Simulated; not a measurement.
# PrO3Ba, PBE +U: a self-consistent calculation at fixed positions

Program: an electronic-structure code (development build), plane waves with its own PAW datasets. The cell is a known structure type with other elements put in, at an estimated volume. It was generated, and needn't be a real material.

## Input

Lengths are in Å, energies in eV and positions fractional. Keys for the starting density, mixing and convergence are left out.

```yaml
crystal:
  lattice:
    - [4.52134555, 0.0, 0.0]
    - [0.0, 4.52134555, 0.0]
    - [0.0, 0.0, 4.52134555]
  atoms:
    - { symbol: Pr, position: [0.0, 0.0, 0.0], spin: 1.0 }
    - { symbol: O, position: [0.5, 0.0, 0.0] }
    - { symbol: O, position: [0.0, 0.5, 0.0] }
    - { symbol: O, position: [0.0, 0.0, 0.5] }
    - { symbol: Ba, position: [0.5, 0.5, 0.5] }
kpoints:
  mp_grid: { grid: [4, 4, 4], shift: [0.5, 0.5, 0.5] }
magnetization:
  spin_polarized: true
scf:
  occupations: { method: fermi_dirac }
hamiltonian:
  pseudopotentials: { kind: paw }
  xc: pbe
  hubbard:
    projectors: all-electron-ortho-atomic
    sites: [{ species: Pr, l: f, u_eff: 6.13 }]
basis:
  ecutwfc: 420
```

## Result

- Free energy: -14591.5796 eV per cell, -2918.3159 eV per atom (its zero depends on the PAW datasets)
- Energy extrapolated to zero smearing: -14591.5795 eV per cell
- Valence electrons: 41
- k-points at the start of the run: 4
- Spin: collinear
- Total spin moment of the cell: about 1.0 μB

Electrons near each atom are the smooth valence density's integral over a sphere (radii in Å: Pr 1.40, O 0.95, Ba 1.40). The spheres may overlap, only waves up to 11 Å⁻¹ are summed, and the values aren't ionic charges. The spin moments are the program's own, from other spheres that don't overlap.

| Atom | Electrons | Spin moment, μB |
|---|---|---|
| Pr 1 | 10.53 | 1.09 |
| O 2 | 5.63 | -0.06 |
| O 3 | 5.63 | -0.06 |
| O 4 | 5.63 | -0.06 |
| Ba 5 | 7.29 | 0.00 |

Eigenvalues of the Hubbard occupation matrices (spin up; spin down):

- Pr 1 4f: 0.03 0.03 0.03 0.13 0.13 0.13 1.00; 0.00 0.02 0.02 0.02 0.08 0.08 0.08

Long-wave Fourier components of the smooth valence density, as the integral over the cell of the density times exp(-iG·r), in electrons:

| h k l | d, Å | Re | Im |
|---|---|---|---|
| 0 0 1 | 4.521 | 8.07 | 0.00 |
| 0 1 0 | 4.521 | 8.07 | 0.00 |
| 1 0 0 | 4.521 | 8.07 | 0.00 |
| 0 1 1 | 3.197 | 5.03 | 0.00 |
| 0 1 -1 | 3.197 | 5.03 | 0.00 |
| 1 0 1 | 3.197 | 5.03 | 0.00 |
| 1 0 -1 | 3.197 | 5.03 | 0.00 |
| 1 1 0 | 3.197 | 5.03 | 0.00 |
| 1 -1 0 | 3.197 | 5.03 | 0.00 |
| 1 1 1 | 2.610 | -10.5 | 0.00 |
| 1 1 -1 | 2.610 | -10.5 | 0.00 |
| 1 -1 1 | 2.610 | -10.5 | 0.00 |
| 1 -1 -1 | 2.610 | -10.5 | 0.00 |
| 0 0 2 | 2.261 | 15.5 | 0.00 |

This state isn't known to be the ground state. An open f shell has many self-consistent states, and a run often ends in a higher one.
